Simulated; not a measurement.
# Cs2Sm2Mn2Se6, PBE: a self-consistent calculation at fixed positions

Program: an electronic-structure code (development build), plane waves with its own PAW datasets. The cell is strained, with displaced atoms. It was generated, and needn't be a real material.

## Input

Lengths are in Å, energies in eV and positions fractional. Keys for the starting density, mixing and convergence are left out.

```yaml
crystal:
  lattice:
    - [4.445438, -0.10347, -0.056439]
    - [2.413488, -8.152301, 0.057209]
    - [0.148628, 0.122022, -11.025099]
  atoms:
    - { symbol: Cs, position: [0.735999, 0.524388, 0.749833] }
    - { symbol: Cs, position: [0.260404, 0.472477, 0.24719] }
    - { symbol: Sm, position: [0.998662, 0.002077, 0.99768] }
    - { symbol: Sm, position: [9.7e-05, 0.000387, 0.506715] }
    - { symbol: Mn, position: [0.469054, 0.082344, 0.746003] }
    - { symbol: Mn, position: [0.541592, 0.919655, 0.258] }
    - { symbol: Se, position: [0.371547, 0.243664, 0.942421] }
    - { symbol: Se, position: [0.613887, 0.759601, 0.441204] }
    - { symbol: Se, position: [0.616496, 0.761353, 0.054209] }
    - { symbol: Se, position: [0.370657, 0.244284, 0.564271] }
    - { symbol: Se, position: [0.05261, 0.893127, 0.748448] }
    - { symbol: Se, position: [0.927585, 0.10955, 0.242497] }
kpoints:
  mp_grid: { grid: [4, 3, 2], shift: [0.5, 0.0, 0.5] }
magnetization:
  spin_polarized: false
scf:
  occupations: { method: fermi_dirac }
  lower_state_search: "off"
hamiltonian:
  pseudopotentials: { kind: paw }
  xc: pbe
basis:
  ecutwfc: 420
```

## Result

- Free energy: -68445.0901 eV per cell, -5703.7575 eV per atom (its zero depends on the PAW datasets)
- Energy extrapolated to zero smearing: -68444.1204 eV per cell
- Valence electrons: 176
- k-points at the start of the run: 12
- Spin: not polarised

Electrons near each atom are the smooth valence density's integral over a sphere (radii in Å: Cs 1.40, Sm 1.40, Mn 1.40, Se 1.40). The spheres may overlap, only waves up to 11 Å⁻¹ are summed, and the values aren't ionic charges.

| Atom | Electrons |
|---|---|
| Cs 1 | 6.70 |
| Cs 2 | 6.69 |
| Sm 3 | 13.64 |
| Sm 4 | 13.64 |
| Mn 5 | 14.20 |
| Mn 6 | 14.14 |
| Se 7 | 14.98 |
| Se 8 | 15.01 |
| Se 9 | 14.96 |
| Se 10 | 15.02 |
| Se 11 | 15.03 |
| Se 12 | 14.99 |

Long-wave Fourier components of the smooth valence density, as its integral over the cell times exp(-iG·r), in electrons:

| h k l | d, Å | Re | Im |
|---|---|---|---|
| 0 0 1 | 11.020 | 0.05 | 1.69 |
| 0 1 0 | 8.092 | 65.1 | -0.76 |
| 0 1 -1 | 6.594 | -14.3 | -1.53 |
| 0 1 1 | 6.454 | 13.5 | -0.35 |
| 0 0 2 | 5.510 | 0.57 | -2.14 |
| 0 1 -2 | 4.603 | -3.46 | 2.37 |
| 0 1 2 | 4.508 | -9.58 | 0.07 |
| 1 1 0 | 4.335 | -15.0 | 1.08 |
| 1 0 0 | 4.232 | -15.7 | 0.76 |
| 1 1 1 | 4.062 | -16.2 | 0.07 |
| 0 2 0 | 4.046 | -2.27 | 1.00 |
| 1 1 -1 | 4.006 | 18.0 | 0.39 |
| 1 0 1 | 3.993 | 19.7 | 1.37 |
| 1 0 -1 | 3.909 | -17.3 | -0.65 |

This state isn't known to be the ground state.
